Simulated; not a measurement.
# Ta2Fe2Bi6, r2SCAN: a self-consistent calculation at fixed positions

Program: an electronic-structure code (development build), plane waves with its own PAW datasets. The cell is a known structure type with other elements put in, at an estimated volume. It was generated, and needn't be a real material.

## Input

Lengths are in Å, energies in eV and positions fractional. Keys for the starting density, mixing and convergence are left out.

```yaml
crystal:
  lattice:
    - [3.459456, 5.991952, 0.0]
    - [-3.459456, 5.991952, 0.0]
    - [0.0, -3.99463, 6.184829]
  atoms:
    - { symbol: Ta, position: [0.2105, 0.2105, 0.6315] }
    - { symbol: Ta, position: [0.7105, 0.7105, 0.1315] }
    - { symbol: Fe, position: [0.0, 0.0, 0.0] }
    - { symbol: Fe, position: [0.5, 0.5, 0.5] }
    - { symbol: Bi, position: [0.1205, 0.3997, 0.3135] }
    - { symbol: Bi, position: [0.7933, 0.1205, 0.3135] }
    - { symbol: Bi, position: [0.3997, 0.7933, 0.3135] }
    - { symbol: Bi, position: [0.2933, 0.8997, 0.8135] }
    - { symbol: Bi, position: [0.8997, 0.6205, 0.8135] }
    - { symbol: Bi, position: [0.6205, 0.2933, 0.8135] }
kpoints:
  mp_grid: { grid: [3, 3, 3], shift: [0.0, 0.0, 0.5] }
magnetization:
  spin_polarized: false
scf:
  occupations: { method: fermi_dirac }
  lower_state_search: "off"
hamiltonian:
  pseudopotentials: { kind: paw }
  xc: r2scan
basis:
  ecutwfc: 500
```

## Result

- Free energy: -103317.5629 eV per cell, -10331.7563 eV per atom (its zero depends on the PAW datasets)
- Energy extrapolated to zero smearing: -103317.3894 eV per cell
- Valence electrons: 148
- k-points at the start of the run: 6
- Spin: not polarised

Electrons near each atom are the smooth valence density's integral over a sphere (radii in Å: Ta 1.40, Fe 1.40, Bi 1.40). The spheres may overlap, only waves up to 11 Å⁻¹ are summed, and the values aren't ionic charges.

| Atom | Electrons |
|---|---|
| Ta 1 | 11.17 |
| Ta 2 | 11.17 |
| Fe 3 | 15.62 |
| Fe 4 | 15.62 |
| Bi 5 | 13.02 |
| Bi 6 | 13.02 |
| Bi 7 | 13.02 |
| Bi 8 | 13.02 |
| Bi 9 | 13.02 |
| Bi 10 | 13.02 |

Long-wave Fourier components of the smooth valence density, as its integral over the cell times exp(-iG·r), in electrons:

| h k l | d, Å | Re | Im |
|---|---|---|---|
| 0 1 -1 | 5.033 | 15.7 | 16.2 |
| 1 0 -1 | 5.033 | 15.7 | 16.2 |
| 1 1 0 | 5.033 | 15.7 | -16.2 |
| 0 1 1 | 3.668 | 27.2 | 12.5 |
| 1 0 1 | 3.668 | 27.2 | 12.5 |
| 1 1 -2 | 3.668 | 27.2 | -12.5 |
| 1 2 -1 | 3.459 | 13.8 | 0.00 |
| 1 -1 0 | 3.459 | 13.8 | 0.00 |
| 2 1 -1 | 3.459 | 13.8 | 0.00 |
| 0 0 2 | 3.092 | -11.9 | 21.8 |
| 1 2 0 | 3.019 | 36.5 | -15.3 |
| 2 1 0 | 3.019 | -36.5 | 15.3 |
| 1 2 -2 | 3.019 | -36.5 | -15.3 |
| 1 -1 1 | 3.019 | 36.5 | -15.3 |

This state isn't known to be the ground state.
